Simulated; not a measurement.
# Pd, PBE: a self-consistent calculation at fixed positions

Program: an electronic-structure code (development build), plane waves with its own PAW datasets. The system is an isolated atom, molecule or cluster in a periodic box.

## Input

Lengths are in Å, energies in eV and positions fractional. Keys for the starting density, mixing and convergence are left out.

```yaml
crystal:
  lattice:
    - [9.507072, 0.0, 0.0]
    - [0.0, 6.442303, 0.0]
    - [0.0, 0.0, 6.539493]
  atoms:
    - { symbol: Pd, position: [0.831479, 0.183964, 0.630686] }
kpoints:
  mp_grid: { grid: [1, 1, 1], shift: [0.0, 0.0, 0.0] }
magnetization:
  spin_polarized: false
scf:
  occupations: { method: fermi_dirac }
  lower_state_search: "off"
hamiltonian:
  pseudopotentials: { kind: paw }
  xc: pbe
basis:
  ecutwfc: 420
```

## Result

- Free energy: -6969.1924 eV per cell, -6969.1924 eV per atom (its zero depends on the PAW datasets)
- Energy extrapolated to zero smearing: -6969.1377 eV per cell
- Valence electrons: 18
- k-points at the start of the run: 1
- Spin: not polarised

Electrons near each atom are the smooth valence density's integral over a sphere (radii in Å: Pd 1.40). The spheres may overlap, only waves up to 11 Å⁻¹ are summed, and the values aren't ionic charges.

| Atom | Electrons |
|---|---|
| Pd 1 | 16.96 |

Long-wave Fourier components of the smooth valence density, as its integral over the cell times exp(-iG·r), in electrons:

| h k l | d, Å | Re | Im |
|---|---|---|---|
| 1 0 0 | 9.507 | 8.41 | 15.0 |
| 0 0 1 | 6.540 | -11.1 | 11.9 |
| 0 1 0 | 6.442 | 6.55 | -14.9 |
| 1 0 1 | 5.388 | -15.2 | -3.67 |
| 1 0 -1 | 5.388 | 4.75 | -14.9 |
| 1 1 0 | 5.333 | 15.5 | -1.51 |
| 1 -1 0 | 5.333 | -9.34 | 12.4 |
| 2 0 0 | 4.753 | -7.83 | 12.9 |
| 0 1 1 | 4.589 | 5.86 | 13.6 |
| 0 1 -1 | 4.589 | -14.0 | 4.87 |
| 1 1 1 | 4.133 | -8.64 | 11.3 |
| 1 1 -1 | 4.133 | -10.7 | -9.43 |
| 1 -1 1 | 4.133 | -2.51 | -14.0 |
| 1 -1 -1 | 4.133 | 14.2 | -1.50 |

This state isn't known to be the ground state.
